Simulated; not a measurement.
# CuZr2Sb3, PBE: a self-consistent calculation at fixed positions

Program: an electronic-structure code (development build), plane waves with its own PAW datasets. The cell is disordered. It was generated, and needn't be a real material.

## Input

Lengths are in Å, energies in eV and positions fractional. Keys for the starting density, mixing and convergence are left out.

```yaml
crystal:
  lattice:
    - [5.012809, 1.156777, 0.130736]
    - [0.471553, 5.446682, -0.399507]
    - [-0.412284, 0.01092, 5.454467]
  atoms:
    - { symbol: Cu, position: [0.173274, 0.589456, 0.224765] }
    - { symbol: Zr, position: [0.241835, 0.269023, 0.648809] }
    - { symbol: Zr, position: [0.688626, 0.494938, 0.959608] }
    - { symbol: Sb, position: [0.690554, 0.719917, 0.477054] }
    - { symbol: Sb, position: [0.364534, 0.033917, 0.134926] }
    - { symbol: Sb, position: [0.930203, 0.923327, 0.874914] }
kpoints:
  mp_grid: { grid: [4, 4, 4], shift: [0.5, 0.0, 0.5] }
magnetization:
  spin_polarized: false
scf:
  occupations: { method: fermi_dirac }
  lower_state_search: "off"
hamiltonian:
  pseudopotentials: { kind: paw }
  xc: pbe
basis:
  ecutwfc: 420
```

## Result

- Free energy: -34445.1810 eV per cell, -5740.8635 eV per atom (its zero depends on the PAW datasets)
- Energy extrapolated to zero smearing: -34445.0936 eV per cell
- Valence electrons: 88
- k-points at the start of the run: 32
- Spin: not polarised

Electrons near each atom are the smooth valence density's integral over a sphere (radii in Å: Cu 1.40, Zr 1.40, Sb 1.40). The spheres may overlap, only waves up to 11 Å⁻¹ are summed, and the values aren't ionic charges.

| Atom | Electrons |
|---|---|
| Cu 1 | 18.42 |
| Zr 2 | 9.89 |
| Zr 3 | 10.00 |
| Sb 4 | 13.23 |
| Sb 5 | 13.25 |
| Sb 6 | 13.22 |

Long-wave Fourier components of the smooth valence density, as its integral over the cell times exp(-iG·r), in electrons:

| h k l | d, Å | Re | Im |
|---|---|---|---|
| 0 0 1 | 5.452 | 11.0 | -9.54 |
| 0 1 0 | 5.209 | -4.36 | 14.9 |
| 1 0 0 | 4.899 | 3.59 | -8.48 |
| 1 1 0 | 4.272 | -15.2 | 5.78 |
| 0 1 -1 | 3.897 | -4.39 | -12.7 |
| 1 0 -1 | 3.691 | 21.4 | -7.61 |
| 0 1 1 | 3.648 | 16.9 | 7.09 |
| 1 0 1 | 3.599 | -13.1 | 1.48 |
| 1 1 -1 | 3.494 | 8.51 | -2.45 |
| 1 1 1 | 3.245 | 19.0 | 8.31 |
| 1 -1 0 | 3.127 | 9.16 | -4.03 |
| 1 -1 1 | 2.740 | -5.41 | 13.4 |
| 0 0 2 | 2.726 | -3.40 | -4.22 |
| 1 -1 -1 | 2.686 | -10.4 | -34.0 |

This state isn't known to be the ground state.
